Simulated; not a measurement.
# N2Cu4, PBEsol: a self-consistent calculation at fixed positions

Program: an electronic-structure code (development build), plane waves with its own PAW datasets. The cell is a known structure type with other elements put in, then strained and with its atoms displaced. It was generated, and needn't be a real material.

## Input

Lengths are in Å, energies in eV and positions fractional. Keys for the starting density, mixing and convergence are left out.

```yaml
crystal:
  lattice:
    - [2.671797, 0.018097, -0.004116]
    - [0.031341, 4.765397, 0.02456]
    - [-0.006576, 0.02266, 4.421108]
  atoms:
    - { symbol: "N", position: [0.002252, 0.988823, 0.006724] }
    - { symbol: "N", position: [0.507801, 0.493779, 0.484001] }
    - { symbol: Cu, position: [0.99274, 0.35617, 0.248795], spin: 1, spin_axis: [-0.04765, -0.80837, -0.58674] }
    - { symbol: Cu, position: [0.481677, 0.166939, 0.744691], spin: 1, spin_axis: [0.02665, -0.35152, 0.9358] }
    - { symbol: Cu, position: [0.995146, 0.642551, 0.754638], spin: 1, spin_axis: [0.63589, 0.0439, 0.77053] }
    - { symbol: Cu, position: [0.475847, 0.839314, 0.267482], spin: 1, spin_axis: [-0.52164, -0.67827, -0.51753] }
kpoints:
  mp_grid: { grid: [7, 4, 4], shift: [0.5, 0.0, 0.5] }
magnetization:
  noncollinear: true
  spin_orbit: false
scf:
  occupations: { method: gaussian, width: 0.0636 }
hamiltonian:
  pseudopotentials: { kind: paw }
  xc: pbesol
basis:
  ecutwfc: 420
```

## Result

- Free energy: -27108.0184 eV per cell, -4518.0031 eV per atom (its zero depends on the PAW datasets)
- Energy extrapolated to zero smearing: -27108.0136 eV per cell
- Valence electrons: 86
- k-points at the start of the run: 112
- Spin: spinor wavefunctions, with every site's spin moment under 0.01 μB

Electrons near each atom are the smooth valence density's integral over a sphere (radii in Å: N 1.02, Cu 1.40). The spheres may overlap, only waves up to 11 Å⁻¹ are summed, and the values aren't ionic charges.

| Atom | Electrons |
|---|---|
| N 1 | 4.98 |
| N 2 | 5.19 |
| Cu 3 | 19.66 |
| Cu 4 | 19.33 |
| Cu 5 | 19.33 |
| Cu 6 | 19.54 |

Long-wave Fourier components of the smooth valence density, as its integral over the cell times exp(-iG·r), in electrons:

| h k l | d, Å | Re | Im |
|---|---|---|---|
| 0 1 0 | 4.765 | -3.59 | -0.28 |
| 0 0 1 | 4.421 | -1.73 | -0.49 |
| 0 1 1 | 3.258 | 7.74 | -0.67 |
| 0 1 -1 | 3.224 | 3.41 | 0.04 |
| 1 0 0 | 2.672 | 0.24 | -2.50 |
| 0 2 0 | 2.382 | -12.6 | 0.99 |
| 1 1 0 | 2.344 | -23.0 | -1.97 |
| 1 -1 0 | 2.317 | -23.9 | -3.06 |
| 1 0 -1 | 2.290 | 7.52 | 0.08 |
| 1 0 1 | 2.283 | 7.00 | 0.14 |
| 0 0 2 | 2.211 | -43.9 | 2.68 |
| 0 2 1 | 2.106 | 44.5 | -1.95 |
| 0 2 -1 | 2.088 | -42.9 | 0.07 |
| 1 1 1 | 2.073 | -37.9 | -2.22 |

This state isn't known to be the ground state.
